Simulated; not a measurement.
# Rb2F6V2, r2SCAN: a self-consistent calculation at fixed positions

Program: an electronic-structure code (development build), plane waves with its own PAW datasets. The cell matches entry 4344528 of the Crystallography Open Database, at 0.975 times its volume per atom.

## Input

Lengths are in Å, energies in eV and positions fractional. Keys for the starting density, mixing and convergence are left out.

```yaml
crystal:
  lattice:
    - [4.14645711, 4.14645711, 0.0]
    - [0.0, 4.14645711, 4.14645711]
    - [4.14645711, 0.0, 4.14645711]
  atoms:
    - { symbol: Rb, position: [0.0, 0.0, 0.0] }
    - { symbol: Rb, position: [0.5, 0.5, 0.5] }
    - { symbol: F, position: [0.0, 0.5, 0.5] }
    - { symbol: F, position: [0.5, 0.0, 0.0] }
    - { symbol: F, position: [0.0, 0.5, 0.0] }
    - { symbol: F, position: [0.5, 0.0, 0.5] }
    - { symbol: F, position: [0.0, 0.0, 0.5] }
    - { symbol: F, position: [0.5, 0.5, 0.0] }
    - { symbol: V, position: [0.25, 0.25, 0.25], spin: 2.0 }
    - { symbol: V, position: [0.75, 0.75, 0.75], spin: -2.0 }
kpoints:
  mp_grid: { grid: [4, 4, 4], shift: [0.0, 0.0, 0.0] }
magnetization:
  spin_polarized: true
scf:
  occupations: { method: fermi_dirac }
hamiltonian:
  pseudopotentials: { kind: paw }
  xc: r2scan
basis:
  ecutwfc: 500
```

## Result

- Free energy: -17262.2205 eV per cell, -1726.2220 eV per atom (its zero depends on the PAW datasets)
- Energy extrapolated to zero smearing: -17262.2205 eV per cell
- Valence electrons: 86
- k-points at the start of the run: 8
- Spin: collinear
- Total spin moment of the cell: about 0.0 μB

Electrons near each atom are the smooth valence density's integral over a sphere (radii in Å: Rb 1.40, F 0.96, V 1.40). The spheres may overlap, only waves up to 11 Å⁻¹ are summed, and the values aren't ionic charges. The spin moments are the program's own, from other spheres that don't overlap.

| Atom | Electrons | Spin moment, μB |
|---|---|---|
| Rb 1 | 7.49 | 0.00 |
| Rb 2 | 7.49 | 0.00 |
| F 3 | 6.77 | 0.00 |
| F 4 | 6.77 | 0.00 |
| F 5 | 6.77 | 0.00 |
| F 6 | 6.77 | 0.00 |
| F 7 | 6.77 | 0.00 |
| F 8 | 6.77 | 0.00 |
| V 9 | 12.31 | 2.25 |
| V 10 | 12.31 | -2.25 |

Long-wave Fourier components of the smooth valence density, as its integral over the cell times exp(-iG·r), in electrons:

| h k l | d, Å | Re | Im |
|---|---|---|---|
| 0 1 1 | 4.146 | -20.9 | 0.00 |
| 1 0 1 | 4.146 | -20.9 | 0.00 |
| 1 1 0 | 4.146 | -20.9 | 0.00 |
| 1 2 1 | 2.932 | 13.7 | 0.00 |
| 2 1 1 | 2.932 | 13.7 | 0.00 |
| 0 1 -1 | 2.932 | 13.7 | 0.00 |
| 1 0 -1 | 2.932 | 13.7 | 0.00 |
| 1 1 2 | 2.932 | 13.7 | 0.00 |
| 1 -1 0 | 2.932 | 13.7 | 0.00 |
| 0 0 2 | 2.394 | 20.2 | 0.00 |
| 0 2 0 | 2.394 | 20.2 | 0.00 |
| 2 0 0 | 2.394 | 20.2 | 0.00 |
| 2 2 2 | 2.394 | 20.2 | 0.00 |
| 0 2 2 | 2.073 | 41.3 | 0.00 |

This state isn't known to be the ground state.
